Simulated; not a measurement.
# Ag2La2Sb3, PBE: a self-consistent calculation at fixed positions

Program: an electronic-structure code (development build), plane waves with its own PAW datasets. The cell is a crystal's, with a point defect. It was generated, and needn't be a real material.

## Input

Lengths are in Å, energies in eV and positions fractional. Keys for the starting density, mixing and convergence are left out.

```yaml
crystal:
  lattice:
    - [4.07939, -0.09124, 0.067257]
    - [-0.09124, 4.621037, -0.061658]
    - [0.166437, -0.152582, 11.069732]
  atoms:
    - { symbol: Ag, position: [0.726114, 0.24446, 0.008277] }
    - { symbol: Ag, position: [0.217953, 0.741544, 0.997432] }
    - { symbol: La, position: [0.278882, 0.299116, 0.759088] }
    - { symbol: La, position: [0.776879, 0.7645, 0.223587] }
    - { symbol: Sb, position: [0.262191, 0.262534, 0.333079] }
    - { symbol: Sb, position: [0.716721, 0.306896, 0.49867] }
    - { symbol: Sb, position: [0.223127, 0.778637, 0.521456] }
kpoints:
  mp_grid: { grid: [5, 4, 2], shift: [0.0, 0.0, 0.0] }
magnetization:
  spin_polarized: false
scf:
  occupations: { method: fermi_dirac, width: 0.0888 }
  lower_state_search: "off"
hamiltonian:
  pseudopotentials: { kind: paw }
  xc: pbe
basis:
  ecutwfc: 420
```

## Result

- Free energy: -47134.6730 eV per cell, -6733.5247 eV per atom (its zero depends on the PAW datasets)
- Energy extrapolated to zero smearing: -47134.6017 eV per cell
- Valence electrons: 105
- k-points at the start of the run: 22
- Spin: not polarised

Electrons near each atom are the smooth valence density's integral over a sphere (radii in Å: Ag 1.40, La 1.40, Sb 1.40). The spheres may overlap, only waves up to 11 Å⁻¹ are summed, and the values aren't ionic charges.

| Atom | Electrons |
|---|---|
| Ag 1 | 17.95 |
| Ag 2 | 17.97 |
| La 3 | 8.12 |
| La 4 | 8.20 |
| Sb 5 | 13.32 |
| Sb 6 | 13.23 |
| Sb 7 | 13.13 |

Long-wave Fourier components of the smooth valence density, as its integral over the cell times exp(-iG·r), in electrons:

| h k l | d, Å | Re | Im |
|---|---|---|---|
| 0 0 1 | 11.063 | 3.39 | -11.2 |
| 0 0 2 | 5.531 | 36.5 | 4.78 |
| 0 1 0 | 4.617 | -4.62 | -10.7 |
| 0 1 -1 | 4.301 | 2.24 | 7.26 |
| 0 1 1 | 4.221 | 1.76 | 4.35 |
| 1 0 0 | 4.075 | -0.56 | -10.9 |
| 1 0 1 | 3.863 | 5.91 | 5.26 |
| 1 0 -1 | 3.787 | -2.36 | 6.76 |
| 0 0 3 | 3.688 | 15.8 | 2.02 |
| 0 1 -2 | 3.591 | -12.4 | 6.91 |
| 0 1 2 | 3.500 | 11.0 | 3.61 |
| 1 0 2 | 3.330 | 10.1 | 4.24 |
| 1 0 -2 | 3.234 | -8.39 | 6.32 |
| 1 -1 0 | 3.120 | -24.4 | -11.3 |

This state isn't known to be the ground state.
